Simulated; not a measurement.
# Se8Na8Cu8, a composed functional +U: a self-consistent calculation at fixed positions

Program: an electronic-structure code (development build), plane waves with its own PAW datasets. The cell is disordered. It was generated, and needn't be a real material.

## Input

Lengths are in Å, energies in eV and positions fractional. Keys for the starting density, mixing and convergence are left out.

```yaml
crystal:
  lattice:
    - [7.911543, -0.06785, -0.758104]
    - [-0.010243, 8.289302, -0.897207]
    - [0.942005, 0.79466, 7.255974]
  atoms:
    - { symbol: Se, position: [0.31187, 0.449593, 0.410068] }
    - { symbol: Se, position: [0.054114, 0.357387, 0.261545] }
    - { symbol: Se, position: [0.741989, 0.329562, 0.26814] }
    - { symbol: Se, position: [0.480498, 0.006878, 0.014828] }
    - { symbol: Se, position: [0.215939, 0.179577, 0.550114] }
    - { symbol: Se, position: [0.13534, 0.629473, 0.609489] }
    - { symbol: Se, position: [0.02328, 0.063794, 0.298647] }
    - { symbol: Se, position: [0.338062, 0.195284, 0.233751] }
    - { symbol: Na, position: [0.537844, 0.693176, 0.475894] }
    - { symbol: Na, position: [0.682251, 0.012777, 0.35338] }
    - { symbol: Na, position: [0.785083, 0.736149, 0.77794] }
    - { symbol: Na, position: [0.768108, 0.09934, 0.816587] }
    - { symbol: Na, position: [0.114815, 0.161398, 0.95178] }
    - { symbol: Na, position: [0.514337, 0.658715, 0.066386] }
    - { symbol: Na, position: [0.203901, 0.813933, 0.913552] }
    - { symbol: Na, position: [0.587373, 0.354314, 0.607197] }
    - { symbol: Cu, position: [0.095056, 0.497256, 0.953872] }
    - { symbol: Cu, position: [0.031795, 0.93111, 0.608384] }
    - { symbol: Cu, position: [0.457361, 0.006426, 0.665859] }
    - { symbol: Cu, position: [0.970574, 0.356855, 0.665132] }
    - { symbol: Cu, position: [0.873102, 0.572793, 0.424626] }
    - { symbol: Cu, position: [0.768492, 0.432573, 0.945359] }
    - { symbol: Cu, position: [0.40205, 0.35748, 0.941987] }
    - { symbol: Cu, position: [0.292112, 0.916334, 0.375442] }
kpoints:
  mp_grid: { grid: [3, 2, 3], shift: [0.5, 0.0, 0.0] }
magnetization:
  spin_polarized: false
scf:
  occupations: { method: gaussian, width: 0.013 }
  lower_state_search: "off"
hamiltonian:
  pseudopotentials: { kind: paw }
  xc:
    exchange: { pbe: { weight: 1.0, kappa: 1.01, mu: 0.2505 } }
    correlation: { pbe: { weight: 1.0, beta: 0.0466 } }
  hubbard:
    projectors: all-electron-ortho-atomic
    sites: [{ species: Cu, l: d, u_eff: 6.34 }]
basis:
  ecutwfc: 420
```

## Result

- Free energy: -109053.9164 eV per cell, -4543.9132 eV per atom (its zero depends on the PAW datasets)
- Energy extrapolated to zero smearing: -109053.9158 eV per cell
- Valence electrons: 352
- k-points at the start of the run: 10
- Spin: not polarised

Electrons near each atom are the smooth valence density's integral over a sphere (radii in Å: Se 1.40, Na 1.40, Cu 1.40). The spheres may overlap, only waves up to 11 Å⁻¹ are summed, and the values aren't ionic charges.

| Atom | Electrons |
|---|---|
| Se 1 | 15.24 |
| Se 2 | 15.26 |
| Se 3 | 15.10 |
| Se 4 | 15.09 |
| Se 5 | 15.25 |
| Se 6 | 15.03 |
| Se 7 | 15.22 |
| Se 8 | 15.33 |
| Na 9 | 8.36 |
| Na 10 | 8.35 |
| Na 11 | 8.29 |
| Na 12 | 8.33 |
| Na 13 | 8.39 |
| Na 14 | 8.25 |
| Na 15 | 8.31 |
| Na 16 | 8.39 |
| Cu 17 | 18.37 |
| Cu 18 | 18.46 |
| Cu 19 | 18.38 |
| Cu 20 | 18.44 |
| Cu 21 | 18.40 |
| Cu 22 | 18.37 |
| Cu 23 | 18.27 |
| Cu 24 | 18.48 |

Eigenvalues of the Hubbard occupation matrices (for one spin):

- Cu 17 3d: 0.98 0.99 0.99 0.99 1.00
- Cu 18 3d: 0.98 0.99 0.99 0.99 1.00
- Cu 19 3d: 0.99 0.99 0.99 1.00 1.00
- Cu 20 3d: 0.99 0.99 0.99 1.00 1.00
- Cu 21 3d: 0.98 0.99 0.99 1.00 1.00
- Cu 22 3d: 0.99 0.99 0.99 1.00 1.00
- Cu 23 3d: 0.99 0.99 0.99 1.00 1.00
- Cu 24 3d: 0.98 0.99 0.99 0.99 1.00

Long-wave Fourier components of the smooth valence density, as the integral over the cell of the density times exp(-iG·r), in electrons:

| h k l | d, Å | Re | Im |
|---|---|---|---|
| 0 1 0 | 8.338 | -14.6 | -53.7 |
| 1 0 0 | 7.944 | 25.5 | -41.1 |
| 0 0 1 | 7.356 | -31.3 | 2.11 |
| 1 1 0 | 5.753 | -38.9 | -33.7 |
| 1 -1 0 | 5.750 | -28.1 | -25.1 |
| 0 1 1 | 5.519 | -42.0 | -19.5 |
| 0 1 -1 | 5.513 | -2.44 | -16.9 |
| 1 0 1 | 5.487 | -36.3 | 23.7 |
| 1 0 -1 | 5.312 | -19.3 | 5.17 |
| 1 1 1 | 4.586 | -25.5 | 7.26 |
| 1 -1 1 | 4.581 | -4.51 | -5.86 |
| 1 -1 -1 | 4.481 | -14.5 | 24.9 |
| 1 1 -1 | 4.479 | 19.0 | 13.7 |
| 0 2 0 | 4.169 | 52.5 | 31.9 |

This state isn't known to be the ground state.
